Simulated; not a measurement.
# Pt2Si2Yb, a composed functional: a self-consistent calculation at fixed positions

Program: an electronic-structure code (development build), plane waves with its own PAW datasets. The cell is strained, with displaced atoms. It was generated, and needn't be a real material.

## Input

Lengths are in Å, energies in eV and positions fractional. Keys for the starting density, mixing and convergence are left out.

```yaml
crystal:
  lattice:
    - [0.000626, 4.17067, -0.001343]
    - [4.170053, 0.000626, 0.000942]
    - [2.084207, 2.087263, -5.014332]
  atoms:
    - { symbol: Pt, position: [0.747695, 0.265645, 0.467038] }
    - { symbol: Pt, position: [0.278291, 0.762068, 0.497034] }
    - { symbol: Si, position: [0.394848, 0.370317, 0.236817] }
    - { symbol: Si, position: [0.61513, 0.625719, 0.756014] }
    - { symbol: Yb, position: [0.929971, 0.968571, 0.996419] }
kpoints:
  mp_grid: { grid: [5, 5, 4], shift: [0.0, 0.0, 0.0] }
magnetization:
  spin_polarized: false
scf:
  occupations: { method: methfessel_paxton, width: 0.0367 }
  lower_state_search: "off"
hamiltonian:
  pseudopotentials: { kind: paw }
  xc:
    exchange: { pbe: { weight: 1.0, kappa: 0.828, mu: 0.1578 } }
    correlation: lda
basis:
  ecutwfc: 420
```

## Result

- Free energy: -40109.1776 eV per cell, -8021.8355 eV per atom (its zero depends on the PAW datasets)
- Energy extrapolated to zero smearing: -40109.1776 eV per cell
- Valence electrons: 68
- k-points at the start of the run: 51
- Spin: not polarised

Electrons near each atom are the smooth valence density's integral over a sphere (radii in Å: Pt 1.40, Si 1.40, Yb 1.40). The spheres may overlap, only waves up to 11 Å⁻¹ are summed, and the values aren't ionic charges.

| Atom | Electrons |
|---|---|
| Pt 1 | 17.29 |
| Pt 2 | 17.28 |
| Si 3 | 3.98 |
| Si 4 | 3.75 |
| Yb 5 | 22.10 |

Long-wave Fourier components of the smooth valence density, as its integral over the cell times exp(-iG·r), in electrons:

| h k l | d, Å | Re | Im |
|---|---|---|---|
| 0 0 1 | 5.014 | -8.63 | -2.88 |
| 1 0 1 | 3.852 | 19.1 | 8.56 |
| 0 1 0 | 3.851 | 15.4 | 3.68 |
| 1 0 0 | 3.850 | 11.5 | 8.31 |
| 0 1 1 | 3.850 | 13.2 | 3.94 |
| 1 1 1 | 2.949 | -6.18 | 11.2 |
| 1 -1 0 | 2.948 | -3.47 | 3.70 |
| 1 0 2 | 2.609 | 8.90 | 6.26 |
| 0 1 -1 | 2.609 | 17.6 | 2.21 |
| 0 1 2 | 2.608 | 18.6 | 4.12 |
| 1 0 -1 | 2.607 | 14.5 | 6.06 |
| 1 -1 1 | 2.542 | 31.9 | 5.99 |
| 1 1 2 | 2.542 | 29.0 | 10.3 |
| 1 1 0 | 2.542 | 29.8 | 5.70 |

This state isn't known to be the ground state.
